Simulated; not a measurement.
# HgTiO3, r2SCANh: a self-consistent calculation at fixed positions

Program: an electronic-structure code (development build), plane waves with its own PAW datasets. The cell is a known structure type with other elements put in, at an estimated volume. It was generated, and needn't be a real material.

## Input

Lengths are in Å, energies in eV and positions fractional. Keys for the starting density, mixing and convergence are left out.

```yaml
crystal:
  lattice:
    - [3.80721253, 0.0, 0.0]
    - [0.0, 3.80721253, 0.0]
    - [0.0, 0.0, 3.93728441]
  atoms:
    - { symbol: Hg, position: [0.0, 0.0, 0.0], spin: 0.0 }
    - { symbol: Ti, position: [0.5, 0.5, 0.5284], spin: 1.0 }
    - { symbol: O, position: [0.5, 0.5, 0.084], spin: 0.0 }
    - { symbol: O, position: [0.5, 0.0, 0.582], spin: 0.0 }
    - { symbol: O, position: [0.0, 0.5, 0.582], spin: 0.0 }
kpoints:
  mp_grid: { grid: [3, 3, 3], shift: [0, 0, 0] }
magnetization:
  spin_polarized: true
scf:
  occupations: { method: gaussian, width: 0.04 }
hamiltonian:
  pseudopotentials: { kind: paw }
  xc: r2scanh
basis:
  ecutwfc: 500
```

## Result

The hybrid ran on the mesh above. Its free energy and density were then corrected to a 5×5×5 mesh, by adding the change that an r2SCAN run showed between the two meshes.

- Free energy: -18037.5980 eV per cell, -3607.5196 eV per atom (its zero depends on the PAW datasets)
- Valence electrons: 50
- k-points at the start of the run: 6
- Spin: collinear, with every site's spin moment under 0.01 μB

Electrons near each atom are the smooth valence density's integral over a sphere (radii in Å: Hg 1.40, Ti 1.40, O 0.95). The spheres may overlap, only waves up to 11 Å⁻¹ are summed, and the values aren't ionic charges.

| Atom | Electrons |
|---|---|
| Hg 1 | 18.21 |
| Ti 2 | 12.46 |
| O 3 | 5.77 |
| O 4 | 5.78 |
| O 5 | 5.78 |

Long-wave Fourier components of the smooth valence density, as its integral over the cell times exp(-iG·r), in electrons:

| h k l | d, Å | Re | Im |
|---|---|---|---|
| 0 0 1 | 3.937 | 1.92 | 4.01 |
| 0 1 0 | 3.807 | 1.15 | 0.00 |
| 1 0 0 | 3.807 | 1.15 | 0.00 |
| 0 1 1 | 2.737 | 14.4 | 1.01 |
| 0 1 -1 | 2.737 | 14.4 | -1.01 |
| 1 0 1 | 2.737 | 14.4 | 1.01 |
| 1 0 -1 | 2.737 | 14.4 | -1.01 |
| 1 1 0 | 2.692 | 13.6 | 0.00 |
| 1 -1 0 | 2.692 | 13.6 | 0.00 |
| 1 1 1 | 2.222 | 12.9 | -4.26 |
| 1 1 -1 | 2.222 | 12.9 | 4.26 |
| 1 -1 1 | 2.222 | 12.9 | -4.26 |
| 1 -1 -1 | 2.222 | 12.9 | 4.26 |
| 0 0 2 | 1.969 | 16.6 | -9.39 |

This state isn't known to be the ground state. A hybrid can settle in a wrong state on a partly filled d or f shell, so these values are doubtful.
